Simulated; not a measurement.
# Rb4Mn2Na2O8, a composed functional: a self-consistent calculation at fixed positions

Program: an electronic-structure code (development build), plane waves with its own PAW datasets. The cell is a slab in vacuum. It was generated, and needn't be a real material.

## Input

Lengths are in Å, energies in eV and positions fractional. Keys for the starting density, mixing and convergence are left out.

```yaml
crystal:
  lattice:
    - [8.254434, 0.0, 0.0]
    - [0.072756, -6.203549, 0.0]
    - [0.0, 0.0, 21.60934564]
  atoms:
    - { symbol: Rb, position: [0.480145, 0.240891, 0.56933285] }
    - { symbol: Rb, position: [0.506207, 0.775197, 0.41741873] }
    - { symbol: Rb, position: [0.820391, 0.26187, 0.46892829] }
    - { symbol: Rb, position: [0.160754, 0.783944, 0.54466545] }
    - { symbol: Mn, position: [0.239779, 0.279065, 0.43329092], spin: 4.5 }
    - { symbol: Mn, position: [0.736146, 0.780074, 0.55068639], spin: 4.5 }
    - { symbol: Na, position: [0.96142, 0.276449, 0.60355884] }
    - { symbol: Na, position: [0.961336, 0.750741, 0.39397292] }
    - { symbol: O, position: [0.463953, 0.279484, 0.44857531] }
    - { symbol: O, position: [0.510913, 0.751187, 0.54905093] }
    - { symbol: O, position: [0.140734, 0.264478, 0.50982323] }
    - { symbol: O, position: [0.765682, 0.728982, 0.47599356] }
    - { symbol: O, position: [0.183785, 0.024701, 0.39334833] }
    - { symbol: O, position: [0.773596, 0.51048, 0.60059561] }
    - { symbol: O, position: [0.754506, 0.010154, 0.60665167] }
    - { symbol: O, position: [0.138813, 0.486821, 0.39905907] }
kpoints:
  mp_grid: { grid: [2, 3, 1], shift: [0.0, 0.0, 0.0] }
magnetization:
  spin_polarized: true
scf:
  occupations: { method: fermi_dirac }
hamiltonian:
  pseudopotentials: { kind: paw }
  xc: { exchange: { b88: 0.86, rpbe: 0.14 }, correlation: pbe }
efield:
  axis: 3
  dipole_correction: true
basis:
  ecutwfc: 420
```

## Result

- Free energy: -28456.0988 eV per cell, -1778.5062 eV per atom (its zero depends on the PAW datasets)
- Energy extrapolated to zero smearing: -28456.0813 eV per cell
- Valence electrons: 132
- k-points at the start of the run: 4
- Spin: collinear
- Total spin moment of the cell: about 4.0 μB

Electrons near each atom are the smooth valence density's integral over a sphere (radii in Å: Rb 1.40, Mn 1.40, Na 1.40, O 0.95). The spheres may overlap, only waves up to 11 Å⁻¹ are summed, and the values aren't ionic charges. The spin moments are the program's own, from other spheres that don't overlap.

| Atom | Electrons | Spin moment, μB |
|---|---|---|
| Rb 1 | 7.49 | 0.00 |
| Rb 2 | 7.50 | 0.00 |
| Rb 3 | 7.48 | 0.00 |
| Rb 4 | 7.45 | 0.00 |
| Mn 5 | 15.79 | 1.46 |
| Mn 6 | 15.69 | 1.53 |
| Na 7 | 8.37 | 0.00 |
| Na 8 | 8.28 | 0.00 |
| O 9 | 5.53 | 0.03 |
| O 10 | 5.51 | 0.05 |
| O 11 | 5.57 | 0.04 |
| O 12 | 5.72 | 0.05 |
| O 13 | 5.50 | 0.03 |
| O 14 | 5.47 | -0.05 |
| O 15 | 5.51 | 0.01 |
| O 16 | 5.64 | 0.05 |

Long-wave Fourier components of the smooth valence density, as its integral over the cell times exp(-iG·r), in electrons:

| h k l | d, Å | Re | Im |
|---|---|---|---|
| 0 0 1 | 21.609 | -117 | -2.02 |
| 0 0 2 | 10.805 | 77.5 | 2.91 |
| 1 0 0 | 8.254 | 7.55 | 6.02 |
| 1 0 1 | 7.711 | -24.1 | -8.24 |
| 1 0 -1 | 7.711 | 14.5 | -2.66 |
| 0 0 3 | 7.203 | -28.4 | -2.11 |
| 1 0 2 | 6.559 | 29.4 | 8.50 |
| 1 0 -2 | 6.559 | -32.9 | -0.35 |
| 0 1 0 | 6.204 | -1.08 | -1.56 |
| 0 1 1 | 5.963 | 1.33 | 2.78 |
| 0 1 -1 | 5.963 | 1.03 | -0.18 |
| 1 0 3 | 5.427 | -23.2 | -7.02 |
| 1 0 -3 | 5.427 | 39.9 | 1.65 |
| 0 0 4 | 5.402 | -13.8 | -0.13 |

This state isn't known to be the ground state.
